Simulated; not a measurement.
# PdS4Co2, RPBE: a self-consistent calculation at fixed positions

Program: an electronic-structure code (development build), plane waves with its own PAW datasets. The cell is a known structure type with other elements put in, at an estimated volume. It was generated, and needn't be a real material.

## Input

Lengths are in Å, energies in eV and positions fractional. Keys for the starting density, mixing and convergence are left out.

```yaml
crystal:
  lattice:
    - [0.0, 3.20223044, 0.0]
    - [3.61038075, -1.60111522, 5.04433955]
    - [2.7857749, 0.0, -5.04433955]
  atoms:
    - { symbol: Pd, position: [0.0, 0.0, 0.0], spin: 1, spin_axis: [0.48344, 0.0, -0.87538] }
    - { symbol: S, position: [0.3622, 0.7244, 0.0228] }
    - { symbol: S, position: [0.6378, 0.2756, 0.9772] }
    - { symbol: S, position: [0.1045, 0.209, 0.4411] }
    - { symbol: S, position: [0.8955, 0.791, 0.5589] }
    - { symbol: Co, position: [0.2569, 0.5138, 0.3095], spin: -3, spin_axis: [0.48344, 0.0, -0.87538] }
    - { symbol: Co, position: [0.7431, 0.4862, 0.6905], spin: 3, spin_axis: [0.48344, 0.0, -0.87538] }
kpoints:
  mp_grid: { grid: [6, 3, 4], shift: [0.5, 0.5, 0.5] }
magnetization:
  noncollinear: true
  spin_orbit: false
scf:
  occupations: { method: gaussian, width: 0.0123 }
hamiltonian:
  pseudopotentials: { kind: paw }
  xc: rpbe
basis:
  ecutwfc: 420
```

## Result

- Free energy: -20865.3433 eV per cell, -2980.7633 eV per atom (its zero depends on the PAW datasets)
- Energy extrapolated to zero smearing: -20865.3431 eV per cell
- Valence electrons: 76
- k-points at the start of the run: 36
- Spin: spinor wavefunctions
- Total spin moment of the cell: about (0.3, 0.0, -0.5) μB

Electrons near each atom are the smooth valence density's integral over a sphere (radii in Å: Pd 1.40, S 1.32, Co 1.39). The spheres may overlap, only waves up to 11 Å⁻¹ are summed, and the values aren't ionic charges. The spin moments are the program's own, under a smooth weight round each atom that overlaps its neighbours', so an atom can show some of a neighbour's spin and they needn't add up to the total.

| Atom | Electrons | Spin moment (x, y, z), μB |
|---|---|---|
| Pd 1 | 17.77 | -0.01, 0.00, 0.03 |
| S 2 | 5.43 | 0.00, 0.00, 0.00 |
| S 3 | 5.43 | 0.00, 0.00, 0.00 |
| S 4 | 5.43 | 0.00, 0.00, -0.01 |
| S 5 | 5.43 | 0.00, 0.00, 0.00 |
| Co 6 | 16.82 | 0.14, 0.00, -0.25 |
| Co 7 | 16.82 | 0.14, 0.00, -0.25 |

Long-wave Fourier components of the smooth valence density, as its integral over the cell times exp(-iG·r), in electrons:

| h k l | d, Å | Re | Im |
|---|---|---|---|
| 0 1 0 | 5.599 | -14.1 | 0.00 |
| 0 0 1 | 5.201 | 4.71 | 0.00 |
| 0 1 -1 | 5.044 | 22.0 | 0.00 |
| 0 1 1 | 3.187 | 20.2 | 0.00 |
| 0 2 -1 | 3.080 | 7.23 | 0.00 |
| 1 0 0 | 3.079 | 11.4 | 0.00 |
| 1 -1 0 | 3.079 | 11.4 | 0.00 |
| 0 1 -2 | 2.879 | 26.4 | 0.00 |
| 0 2 0 | 2.800 | 26.6 | 0.00 |
| 1 0 -1 | 2.799 | 29.1 | 0.00 |
| 1 -1 1 | 2.799 | 29.1 | 0.00 |
| 0 0 2 | 2.601 | -0.20 | 0.00 |
| 0 2 -2 | 2.522 | -15.6 | 0.00 |
| 1 0 1 | 2.522 | -17.0 | 0.00 |

This state isn't known to be the ground state.
